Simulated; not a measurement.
# CsY2Cd2Se6, LDA: a self-consistent calculation at fixed positions

Program: an electronic-structure code (development build), plane waves with its own PAW datasets. The cell is a crystal's, with a point defect. It was generated, and needn't be a real material.

## Input

Lengths are in Å, energies in eV and positions fractional. Keys for the starting density, mixing and convergence are left out.

```yaml
crystal:
  lattice:
    - [4.036448, 0.055762, 0.097126]
    - [1.914169, -7.729397, -0.134237]
    - [-0.253525, -0.255702, -11.190879]
  atoms:
    - { symbol: Cs, position: [0.247675, 0.493468, 0.253397] }
    - { symbol: "Y", position: [0.966621, 0.982102, 0.0007] }
    - { symbol: "Y", position: [0.977369, 0.990485, 0.501205] }
    - { symbol: Cd, position: [0.420218, 0.092417, 0.74588] }
    - { symbol: Cd, position: [0.549471, 0.923608, 0.238007] }
    - { symbol: Se, position: [0.390213, 0.235203, 0.953289] }
    - { symbol: Se, position: [0.613068, 0.744069, 0.45283] }
    - { symbol: Se, position: [0.630874, 0.761721, 0.05129] }
    - { symbol: Se, position: [0.374149, 0.244116, 0.550492] }
    - { symbol: Se, position: [0.033422, 0.87792, 0.75313] }
    - { symbol: Se, position: [0.916041, 0.136086, 0.237749] }
kpoints:
  mp_grid: { grid: [5, 3, 2], shift: [0.5, 0.5, 0.0] }
magnetization:
  spin_polarized: false
scf:
  occupations: { method: cold, width: 0.0397 }
  lower_state_search: "off"
hamiltonian:
  pseudopotentials: { kind: paw }
  xc: lda
basis:
  ecutwfc: 420
```

## Result

- Free energy: -61543.2338 eV per cell, -5594.8394 eV per atom (its zero depends on the PAW datasets)
- Energy extrapolated to zero smearing: -61543.2336 eV per cell
- Valence electrons: 167
- k-points at the start of the run: 16
- Spin: not polarised

Electrons near each atom are the smooth valence density's integral over a sphere (radii in Å: Cs 1.40, Y 1.40, Cd 1.40, Se 1.40). The spheres may overlap, only waves up to 11 Å⁻¹ are summed, and the values aren't ionic charges.

| Atom | Electrons |
|---|---|
| Cs 1 | 6.68 |
| Y 2 | 8.97 |
| Y 3 | 8.81 |
| Cd 4 | 18.94 |
| Cd 5 | 18.94 |
| Se 6 | 14.98 |
| Se 7 | 14.99 |
| Se 8 | 15.18 |
| Se 9 | 15.04 |
| Se 10 | 15.02 |
| Se 11 | 15.09 |

Long-wave Fourier components of the smooth valence density, as its integral over the cell times exp(-iG·r), in electrons:

| h k l | d, Å | Re | Im |
|---|---|---|---|
| 0 0 1 | 11.173 | 2.27 | -8.07 |
| 0 1 0 | 7.749 | 66.7 | -1.19 |
| 0 1 1 | 6.508 | 18.7 | 7.72 |
| 0 1 -1 | 6.236 | -10.2 | -6.59 |
| 0 0 2 | 5.586 | -5.95 | -6.23 |
| 0 1 2 | 4.633 | -25.6 | -1.19 |
| 0 1 -2 | 4.437 | -23.1 | 8.26 |
| 1 0 0 | 3.927 | -28.7 | -0.63 |
| 1 1 0 | 3.878 | -31.3 | 8.89 |
| 0 2 0 | 3.875 | -18.3 | -1.17 |
| 1 0 -1 | 3.772 | -26.3 | 0.80 |
| 0 0 3 | 3.724 | -5.52 | 3.43 |
| 0 2 1 | 3.713 | 3.98 | -1.87 |
| 1 1 -1 | 3.701 | 19.0 | 3.75 |

This state isn't known to be the ground state.
